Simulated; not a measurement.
# Mo4Se8Ga, PBE: a self-consistent calculation at fixed positions

Program: an electronic-structure code (development build), plane waves with its own PAW datasets. The cell is a slab in vacuum. It was generated, and needn't be a real material.

## Input

Lengths are in Å, energies in eV and positions fractional. Keys for the starting density, mixing and convergence are left out.

```yaml
crystal:
  lattice:
    - [7.326688, 0.0, 0.0]
    - [3.151363, -12.110761, 0.0]
    - [0.0, 0.0, 11.430285]
  atoms:
    - { symbol: Mo, position: [0.356509, 0.990594, 0.262121] }
    - { symbol: Mo, position: [0.053823, 0.174342, 0.138946] }
    - { symbol: Mo, position: [0.466923, 0.172545, 0.147058] }
    - { symbol: Mo, position: [0.513069, 0.666768, 0.082959] }
    - { symbol: Se, position: [0.180774, 0.335457, 0.209001] }
    - { symbol: Se, position: [0.846956, 0.546956, 0.064656] }
    - { symbol: Se, position: [0.290512, 0.543786, 0.0504] }
    - { symbol: Se, position: [0.323093, 0.041857, 0.030405] }
    - { symbol: Se, position: [0.810384, 0.067273, 0.040629] }
    - { symbol: Se, position: [0.216873, 0.815933, 0.201703] }
    - { symbol: Se, position: [0.655307, 0.815173, 0.213031] }
    - { symbol: Se, position: [0.691459, 0.309672, 0.1802] }
    - { symbol: Ga, position: [0.914426, 0.862446, 0.082081] }
kpoints:
  mp_grid: { grid: [3, 2, 1], shift: [0.0, 0.5, 0.0] }
magnetization:
  spin_polarized: false
scf:
  occupations: { method: fermi_dirac }
  lower_state_search: "off"
hamiltonian:
  pseudopotentials: { kind: paw }
  xc: pbe
basis:
  ecutwfc: 420
```

## Result

- Free energy: -67352.1258 eV per cell, -5180.9328 eV per atom (its zero depends on the PAW datasets)
- Energy extrapolated to zero smearing: -67351.8247 eV per cell
- Valence electrons: 197
- k-points at the start of the run: 3
- Spin: not polarised

Electrons near each atom are the smooth valence density's integral over a sphere (radii in Å: Mo 1.40, Se 1.40, Ga 1.40). The spheres may overlap, only waves up to 11 Å⁻¹ are summed, and the values aren't ionic charges.

| Atom | Electrons |
|---|---|
| Mo 1 | 12.22 |
| Mo 2 | 12.29 |
| Mo 3 | 12.32 |
| Mo 4 | 12.20 |
| Se 5 | 14.87 |
| Se 6 | 14.74 |
| Se 7 | 14.75 |
| Se 8 | 15.00 |
| Se 9 | 14.93 |
| Se 10 | 14.91 |
| Se 11 | 14.90 |
| Se 12 | 14.81 |
| Ga 13 | 11.76 |

Long-wave Fourier components of the smooth valence density, as the integral over the cell of the density times exp(-iG·r), in electrons:

| h k l | d, Å | Re | Im |
|---|---|---|---|
| 0 1 0 | 12.111 | 25.2 | -2.91 |
| 0 0 1 | 11.430 | 116 | -124 |
| 0 1 1 | 8.313 | 2.50 | -18.2 |
| 0 1 -1 | 8.313 | 12.0 | 17.4 |
| 1 0 0 | 7.091 | -10.7 | -12.5 |
| 1 1 0 | 6.927 | -9.05 | -13.6 |
| 0 2 0 | 6.055 | -0.21 | -6.84 |
| 1 0 1 | 6.025 | -11.3 | 11.9 |
| 1 0 -1 | 6.025 | 12.2 | -9.02 |
| 1 1 1 | 5.924 | -10.5 | 11.3 |
| 1 1 -1 | 5.924 | 17.8 | -9.68 |
| 0 0 2 | 5.715 | -4.24 | -104 |
| 1 -1 0 | 5.541 | 0.53 | 0.71 |
| 0 2 1 | 5.351 | 35.0 | -5.16 |

This state isn't known to be the ground state.
